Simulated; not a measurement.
# F6CdCr, PBE +U: a self-consistent calculation at fixed positions

Program: an electronic-structure code (development build), plane waves with its own PAW datasets. The cell is a known structure type with other elements put in, at an estimated volume. It was generated, and needn't be a real material.

## Input

Lengths are in Å, energies in eV and positions fractional. Keys for the starting density, mixing and convergence are left out.

```yaml
crystal:
  lattice:
    - [5.203608, 0.0, 0.0]
    - [-2.601804, 4.50646, 0.0]
    - [0.0, -3.004304, 4.673877]
  atoms:
    - { symbol: F, position: [0.421, 0.23, 0.249] }
    - { symbol: F, position: [0.019, 0.44, 0.249] }
    - { symbol: F, position: [0.809, 0.828, 0.249] }
    - { symbol: F, position: [0.579, 0.77, 0.751] }
    - { symbol: F, position: [0.981, 0.56, 0.751] }
    - { symbol: F, position: [0.191, 0.172, 0.751] }
    - { symbol: Cd, position: [0.5, 0.0, 0.5] }
    - { symbol: Cr, position: [0.0, 0.0, 0.0], spin: 3.0 }
kpoints:
  mp_grid: { grid: [4, 5, 4], shift: [0.0, 0.0, 0.5] }
magnetization:
  spin_polarized: true
scf:
  occupations: { method: fermi_dirac }
hamiltonian:
  pseudopotentials: { kind: paw }
  xc: pbe
  hubbard:
    sites: [{ species: Cr, l: d, u_eff: 1.1 }]
    projectors: all-electron-ortho-atomic
basis:
  ecutwfc: 420
```

## Result

- Free energy: -16482.2643 eV per cell, -2060.2830 eV per atom (its zero depends on the PAW datasets)
- Energy extrapolated to zero smearing: -16482.2297 eV per cell
- Valence electrons: 76
- k-points at the start of the run: 40
- Spin: collinear
- Total spin moment of the cell: about 2.0 μB

Electrons near each atom are the smooth valence density's integral over a sphere (radii in Å: F 0.96, Cd 1.40, Cr 1.40). The spheres may overlap, only waves up to 11 Å⁻¹ are summed, and the values aren't ionic charges. The spin moments are the program's own, from other spheres that don't overlap.

| Atom | Electrons | Spin moment, μB |
|---|---|---|
| F 1 | 6.63 | -0.04 |
| F 2 | 6.63 | -0.04 |
| F 3 | 6.63 | -0.04 |
| F 4 | 6.63 | -0.04 |
| F 5 | 6.63 | -0.04 |
| F 6 | 6.63 | -0.04 |
| Cd 7 | 18.35 | 0.00 |
| Cr 8 | 13.48 | 1.90 |

Eigenvalues of the Hubbard occupation matrices (spin up; spin down):

- Cr 8 3d: 0.36 0.36 0.45 0.94 0.94; 0.12 0.12 0.16 0.27 0.27

Long-wave Fourier components of the smooth valence density, as its integral over the cell times exp(-iG·r), in electrons:

| h k l | d, Å | Re | Im |
|---|---|---|---|
| 0 0 1 | 4.674 | -4.97 | 0.00 |
| 0 1 -1 | 4.290 | 0.85 | 0.00 |
| 1 0 0 | 4.290 | 0.84 | 0.00 |
| 1 -1 0 | 4.290 | 0.85 | 0.00 |
| 1 0 -1 | 3.791 | 21.4 | 0.00 |
| 1 -1 1 | 3.791 | 21.4 | 0.00 |
| 0 1 0 | 3.791 | 21.4 | 0.00 |
| 0 1 -2 | 2.767 | 24.9 | 0.00 |
| 1 0 1 | 2.767 | 24.9 | 0.00 |
| 1 -1 -1 | 2.767 | 24.9 | 0.00 |
| 1 1 -1 | 2.602 | 7.10 | 0.00 |
| 1 -2 1 | 2.602 | 7.10 | 0.00 |
| 2 -1 0 | 2.602 | 7.10 | 0.00 |
| 0 1 1 | 2.381 | -8.08 | 0.00 |

This state isn't known to be the ground state.
